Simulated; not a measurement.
# MgN2Be2Cl, PBE: a self-consistent calculation at fixed positions

Program: an electronic-structure code (development build), plane waves with its own PAW datasets. The cell is a crystal's, with a point defect. It was generated, and needn't be a real material.

## Input

Lengths are in Å, energies in eV and positions fractional. Keys for the starting density, mixing and convergence are left out.

```yaml
crystal:
  lattice:
    - [1.647916, 2.883249, -0.025952]
    - [-1.678009, 2.900623, -0.025973]
    - [3.7e-05, -0.051613, 5.742592]
  atoms:
    - { symbol: Mg, position: [0.012707, 0.962494, 0.003609] }
    - { symbol: "N", position: [0.28231, 0.38093, 0.282419] }
    - { symbol: "N", position: [0.675194, 0.651471, 0.74036] }
    - { symbol: Be, position: [0.360184, 0.296295, 0.621181] }
    - { symbol: Be, position: [0.63643, 0.632855, 0.381931] }
    - { symbol: Cl, position: [0.990512, 0.048375, 0.471623] }
kpoints:
  mp_grid: { grid: [6, 6, 3], shift: [0.5, 0.5, 0.5] }
magnetization:
  spin_polarized: false
scf:
  occupations: { method: fermi_dirac }
  lower_state_search: "off"
hamiltonian:
  pseudopotentials: { kind: paw }
  xc: pbe
total_charge: -2
basis:
  ecutwfc: 420
```

## Result

- Free energy: -3927.9734 eV per cell, -654.6622 eV per atom (its zero depends on the PAW datasets)
- Energy extrapolated to zero smearing: -3927.9414 eV per cell
- Valence electrons: 33
- k-points at the start of the run: 54
- Spin: not polarised

Electrons near each atom are the smooth valence density's integral over a sphere (radii in Å: Mg 1.40, N 1.02, Be 1.31, Cl 1.28). The spheres may overlap, only waves up to 11 Å⁻¹ are summed, and the values aren't ionic charges.

| Atom | Electrons |
|---|---|
| Mg 1 | 9.34 |
| N 2 | 5.08 |
| N 3 | 4.97 |
| Be 4 | 3.24 |
| Be 5 | 3.93 |
| Cl 6 | 7.39 |

Long-wave Fourier components of the smooth valence density, as its integral over the cell times exp(-iG·r), in electrons:

| h k l | d, Å | Re | Im |
|---|---|---|---|
| 0 0 1 | 5.742 | -0.14 | -1.13 |
| 0 1 0 | 2.896 | 4.99 | 0.97 |
| 1 1 0 | 2.892 | 6.44 | 0.00 |
| 0 0 2 | 2.871 | 3.79 | 1.79 |
| 1 0 0 | 2.870 | 7.30 | -0.61 |
| 1 1 -1 | 2.601 | -0.35 | 2.08 |
| 0 1 -1 | 2.595 | 8.76 | 2.81 |
| 0 1 1 | 2.577 | 0.40 | 2.66 |
| 1 0 -1 | 2.577 | 9.54 | 1.10 |
| 1 1 1 | 2.564 | 8.99 | 0.79 |
| 1 0 1 | 2.558 | -0.82 | -1.67 |
| 1 1 -2 | 2.056 | 9.90 | 0.61 |
| 0 1 -2 | 2.048 | 8.91 | 0.75 |
| 1 0 -2 | 2.039 | 7.75 | -0.52 |

This state isn't known to be the ground state.
